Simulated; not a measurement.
# Nb3CsO10Sr2, a composed functional: a self-consistent calculation at fixed positions

Program: an electronic-structure code (development build), plane waves with its own PAW datasets. The cell is strained, with displaced atoms. It was generated, and needn't be a real material.

## Input

Lengths are in Å, energies in eV and positions fractional. Keys for the starting density, mixing and convergence are left out.

```yaml
crystal:
  lattice:
    - [3.87653295, 0.07354443, -0.02190196]
    - [0.07354443, 4.0266122, 0.03229137]
    - [-0.0863927, 0.12737396, 15.42070491]
  atoms:
    - { symbol: Nb, position: [0.00135884, 0.99746564, 0.28307885] }
    - { symbol: Nb, position: [2.153e-05, 0.99907636, 0.71696148] }
    - { symbol: Cs, position: [0.50424997, 0.49756788, 0.49867863] }
    - { symbol: Nb, position: [0.00235448, 0.0030864, 0.00117903] }
    - { symbol: O, position: [0.99185456, 0.00236824, 0.1268598] }
    - { symbol: O, position: [0.01034941, 0.99403623, 0.87292442] }
    - { symbol: O, position: [0.00089911, 0.50969873, 0.00069169] }
    - { symbol: O, position: [0.50063228, 0.99774062, 0.0004387] }
    - { symbol: Sr, position: [0.50526542, 0.5053159, 0.14397145] }
    - { symbol: Sr, position: [0.50413868, 0.49945801, 0.85685476] }
    - { symbol: O, position: [0.99966053, 0.00348576, 0.3885951] }
    - { symbol: O, position: [0.98643789, 0.99884011, 0.6109628] }
    - { symbol: O, position: [0.00150711, 0.49971824, 0.25817014] }
    - { symbol: O, position: [0.49718631, 0.99898486, 0.25874454] }
    - { symbol: O, position: [0.00230464, 0.50175945, 0.74212846] }
    - { symbol: O, position: [0.50736103, 0.99977854, 0.74290727] }
kpoints:
  mp_grid: { grid: [5, 5, 2], shift: [0.5, 0.5, 0.0] }
magnetization:
  spin_polarized: false
scf:
  occupations: { method: gaussian, width: 0.2065 }
  lower_state_search: "off"
hamiltonian:
  pseudopotentials: { kind: paw }
  xc:
    exchange: { pbe: { weight: 1.0, kappa: 0.904, mu: 0.1429 } }
    correlation: pbe
total_charge: 2
basis:
  ecutwfc: 420
```

## Result

- Free energy: -31745.7847 eV per cell, -1984.1115 eV per atom (its zero depends on the PAW datasets)
- Energy extrapolated to zero smearing: -31745.6634 eV per cell
- Valence electrons: 126
- k-points at the start of the run: 26
- Spin: not polarised

Electrons near each atom are the smooth valence density's integral over a sphere (radii in Å: Nb 1.40, Cs 1.40, O 0.95, Sr 1.40). The spheres may overlap, only waves up to 11 Å⁻¹ are summed, and the values aren't ionic charges.

| Atom | Electrons |
|---|---|
| Nb 1 | 12.66 |
| Nb 2 | 12.62 |
| Cs 3 | 6.64 |
| Nb 4 | 12.17 |
| O 5 | 5.62 |
| O 6 | 5.59 |
| O 7 | 5.68 |
| O 8 | 5.75 |
| Sr 9 | 8.00 |
| Sr 10 | 8.00 |
| O 11 | 5.83 |
| O 12 | 5.81 |
| O 13 | 5.64 |
| O 14 | 5.70 |
| O 15 | 5.63 |
| O 16 | 5.69 |

Long-wave Fourier components of the smooth valence density, as its integral over the cell times exp(-iG·r), in electrons:

| h k l | d, Å | Re | Im |
|---|---|---|---|
| 0 0 1 | 15.418 | 20.6 | -0.24 |
| 0 0 2 | 7.709 | -15.7 | 0.05 |
| 0 0 3 | 5.139 | 13.9 | -0.41 |
| 0 1 0 | 4.024 | 29.2 | 0.66 |
| 0 1 1 | 3.909 | 1.25 | 0.50 |
| 0 1 -1 | 3.878 | 1.38 | 0.52 |
| 1 0 0 | 3.874 | 28.8 | 0.67 |
| 0 0 4 | 3.855 | 23.6 | -0.47 |
| 1 0 -1 | 3.768 | 1.40 | -0.37 |
| 1 0 1 | 3.747 | 1.02 | -0.44 |
| 0 1 2 | 3.592 | -6.50 | -0.23 |
| 0 1 -2 | 3.543 | -6.51 | -0.04 |
| 1 0 -2 | 3.478 | -7.36 | 0.29 |
| 1 0 2 | 3.446 | -5.17 | -0.26 |

This state isn't known to be the ground state.
